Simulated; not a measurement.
# K4P2, a composed functional: a self-consistent calculation at fixed positions

Program: an electronic-structure code (development build), plane waves with its own PAW datasets. The cell is a known structure type with other elements put in, at an estimated volume. It was generated, and needn't be a real material.

## Input

Lengths are in Å, energies in eV and positions fractional. Keys for the starting density, mixing and convergence are left out.

```yaml
crystal:
  lattice:
    - [0.0, 5.039189, 0.0]
    - [5.039189, 0.0, 0.0]
    - [2.519595, 2.519595, -8.526348]
  atoms:
    - { symbol: K, position: [0.5, 0.0, 0.0] }
    - { symbol: K, position: [0.0, 0.5, 0.0] }
    - { symbol: K, position: [0.325, 0.325, 0.35] }
    - { symbol: K, position: [0.675, 0.675, 0.65] }
    - { symbol: P, position: [0.136, 0.136, 0.728] }
    - { symbol: P, position: [0.864, 0.864, 0.272] }
kpoints:
  mp_grid: { grid: [3, 3, 1], shift: [0, 0, 0] }
magnetization:
  spin_polarized: false
scf:
  occupations: { method: fermi_dirac }
hamiltonian:
  pseudopotentials: { kind: paw }
  xc:
    exchange: hjs_pbesol
    correlation: pbesol
    exx: { coeff: 0.259, omega: 0.195 }
basis:
  ecutwfc: 420
```

## Result

The hybrid ran on the mesh above. Its free energy and density were then corrected to a 4×4×2 mesh, by adding the change that a PBEsol run showed between the two meshes.

- Free energy: -7583.9179 eV per cell, -1263.9863 eV per atom (its zero depends on the PAW datasets)
- Valence electrons: 46
- k-points at the start of the run: 4
- Spin: not polarised

Electrons near each atom are the smooth valence density's integral over a sphere (radii in Å: K 1.40, P 1.39). The spheres may overlap, only waves up to 11 Å⁻¹ are summed, and the values aren't ionic charges.

| Atom | Electrons |
|---|---|
| K 1 | 7.85 |
| K 2 | 7.85 |
| K 3 | 7.82 |
| K 4 | 7.82 |
| P 5 | 4.08 |
| P 6 | 4.08 |

Long-wave Fourier components of the smooth valence density, as its integral over the cell times exp(-iG·r), in electrons:

| h k l | d, Å | Re | Im |
|---|---|---|---|
| 0 0 1 | 8.526 | 5.30 | 0.00 |
| 0 1 0 | 4.833 | -1.30 | 0.00 |
| 0 1 1 | 4.833 | -1.30 | 0.00 |
| 1 0 0 | 4.833 | -1.30 | 0.00 |
| 1 0 1 | 4.833 | -1.30 | 0.00 |
| 0 0 2 | 4.263 | 2.50 | 0.00 |
| 0 1 2 | 3.771 | 7.50 | 0.00 |
| 0 1 -1 | 3.771 | 7.53 | 0.00 |
| 1 0 2 | 3.771 | 7.50 | 0.00 |
| 1 0 -1 | 3.771 | 7.53 | 0.00 |
| 1 -1 0 | 3.563 | 4.70 | 0.00 |
| 1 1 1 | 3.563 | 4.71 | 0.00 |
| 1 1 0 | 3.288 | -17.9 | 0.00 |
| 1 1 2 | 3.288 | -17.9 | 0.00 |

This state isn't known to be the ground state.
